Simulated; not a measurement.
# Sr2Cu6P5, a composed functional: a self-consistent calculation at fixed positions

Program: an electronic-structure code (development build), plane waves with its own PAW datasets. The cell is strained, with displaced atoms. It was generated, and needn't be a real material.

## Input

Lengths are in Å, energies in eV and positions fractional. Keys for the starting density, mixing and convergence are left out.

```yaml
crystal:
  lattice:
    - [0.026485, 4.205653, 0.005209]
    - [4.192892, 0.026485, -0.004488]
    - [2.123126, 2.100472, -12.578631]
  atoms:
    - { symbol: Sr, position: [0.349139, 0.352882, 0.300574] }
    - { symbol: Sr, position: [0.653399, 0.648025, 0.699199] }
    - { symbol: Cu, position: [0.059951, 0.551009, 0.894327] }
    - { symbol: Cu, position: [0.544198, 0.046008, 0.898257] }
    - { symbol: Cu, position: [0.94506, 0.441206, 0.09738] }
    - { symbol: Cu, position: [0.441781, 0.956662, 0.107305] }
    - { symbol: Cu, position: [0.745288, 0.248675, 0.505145] }
    - { symbol: Cu, position: [0.240465, 0.757517, 0.496784] }
    - { symbol: P, position: [0.492027, 0.494219, 0.001178] }
    - { symbol: P, position: [0.108474, 0.105928, 0.795101] }
    - { symbol: P, position: [0.886932, 0.90035, 0.206764] }
    - { symbol: P, position: [0.204834, 0.186468, 0.603516] }
    - { symbol: P, position: [0.81126, 0.821357, 0.39362] }
kpoints:
  mp_grid: { grid: [4, 4, 2], shift: [0.0, 0.0, 0.0] }
magnetization:
  spin_polarized: false
scf:
  occupations: { method: fermi_dirac }
  lower_state_search: "off"
hamiltonian:
  pseudopotentials: { kind: paw }
  xc: { exchange: r2scan, correlation: pbe }
basis:
  ecutwfc: 500
```

## Result

- Free energy: -50695.8828 eV per cell, -3899.6833 eV per atom (its zero depends on the PAW datasets)
- Energy extrapolated to zero smearing: -50695.8375 eV per cell
- Valence electrons: 159
- k-points at the start of the run: 20
- Spin: not polarised

Electrons near each atom are the smooth valence density's integral over a sphere (radii in Å: Sr 1.40, Cu 1.40, P 1.39). The spheres may overlap, only waves up to 11 Å⁻¹ are summed, and the values aren't ionic charges.

| Atom | Electrons |
|---|---|
| Sr 1 | 8.07 |
| Sr 2 | 8.08 |
| Cu 3 | 18.61 |
| Cu 4 | 18.60 |
| Cu 5 | 18.60 |
| Cu 6 | 18.61 |
| Cu 7 | 18.59 |
| Cu 8 | 18.60 |
| P 9 | 4.84 |
| P 10 | 4.73 |
| P 11 | 4.74 |
| P 12 | 4.74 |
| P 13 | 4.75 |

Long-wave Fourier components of the smooth valence density, as its integral over the cell times exp(-iG·r), in electrons:

| h k l | d, Å | Re | Im |
|---|---|---|---|
| 0 0 1 | 12.579 | 16.2 | 0.37 |
| 0 0 2 | 6.290 | 41.1 | -0.17 |
| 0 0 3 | 4.193 | -45.2 | 0.50 |
| 1 0 0 | 4.149 | -3.70 | -1.96 |
| 1 0 1 | 4.146 | -4.49 | -0.66 |
| 0 1 1 | 4.137 | -5.02 | -2.58 |
| 0 1 0 | 4.134 | -1.82 | -1.28 |
| 1 0 -1 | 3.763 | 1.76 | -1.83 |
| 1 0 2 | 3.755 | 6.50 | 0.59 |
| 0 1 2 | 3.753 | -0.95 | -2.12 |
| 0 1 -1 | 3.747 | 1.29 | 0.25 |
| 1 0 -2 | 3.231 | -3.40 | -0.31 |
| 0 1 3 | 3.224 | -4.38 | 0.29 |
| 1 0 3 | 3.223 | -1.97 | -0.21 |

This state isn't known to be the ground state.
